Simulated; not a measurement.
# CH4, r2SCAN: a self-consistent calculation at fixed positions

Program: an electronic-structure code (development build), plane waves with its own PAW datasets. The system is an isolated atom, molecule or cluster in a periodic box.

## Input

Lengths are in Å, energies in eV and positions fractional. Keys for the starting density, mixing and convergence are left out.

```yaml
crystal:
  lattice:
    - [10.253733, 0.0, 0.0]
    - [0.0, 10.334902, 0.0]
    - [0.0, 0.0, 10.265813]
  atoms:
    - { symbol: C, position: [0.475929762, 0.514565199, 0.478001045] }
    - { symbol: H, position: [0.421464206, 0.581845892, 0.420968285] }
    - { symbol: H, position: [0.462038538, 0.538358418, 0.579031715] }
    - { symbol: H, position: [0.444421398, 0.418154108, 0.456591688] }
    - { symbol: H, position: [0.578535794, 0.522127051, 0.455961704] }
kpoints:
  mp_grid: { grid: [1, 1, 1], shift: [0.0, 0.0, 0.0] }
magnetization:
  spin_polarized: false
scf:
  occupations: { method: fermi_dirac }
  lower_state_search: "off"
hamiltonian:
  pseudopotentials: { kind: paw }
  xc: r2scan
basis:
  ecutwfc: 500
```

## Result

- Free energy: -316.6748 eV per cell, -63.3350 eV per atom (its zero depends on the PAW datasets)
- Energy extrapolated to zero smearing: -316.6748 eV per cell
- Valence electrons: 8
- k-points at the start of the run: 1
- Spin: not polarised

Electrons near each atom are the smooth valence density's integral over a sphere (radii in Å: C 1.06, H 0.66). The spheres may overlap, only waves up to 11 Å⁻¹ are summed, and the values aren't ionic charges.

| Atom | Electrons |
|---|---|
| C 1 | 4.68 |
| H 2 | 0.90 |
| H 3 | 0.89 |
| H 4 | 0.90 |
| H 5 | 0.89 |

Long-wave Fourier components of the smooth valence density, as its integral over the cell times exp(-iG·r), in electrons:

| h k l | d, Å | Re | Im |
|---|---|---|---|
| 0 1 0 | 10.335 | -7.39 | 0.71 |
| 0 0 1 | 10.266 | -7.35 | -1.05 |
| 1 0 0 | 10.254 | -7.33 | -1.13 |
| 0 1 1 | 7.283 | 6.87 | 0.32 |
| 0 1 -1 | 7.283 | 6.72 | -1.55 |
| 1 1 0 | 7.279 | 6.88 | 0.36 |
| 1 -1 0 | 7.279 | 6.68 | 1.63 |
| 1 0 1 | 7.255 | 6.59 | 1.93 |
| 1 0 -1 | 7.255 | 6.88 | 0.09 |
| 1 1 1 | 5.938 | -6.26 | -1.18 |
| 1 1 -1 | 5.938 | -6.37 | 0.51 |
| 1 -1 1 | 5.938 | -6.00 | -2.24 |
| 1 -1 -1 | 5.938 | -6.33 | -0.64 |
| 0 2 0 | 5.168 | 5.83 | -1.23 |

This state isn't known to be the ground state.
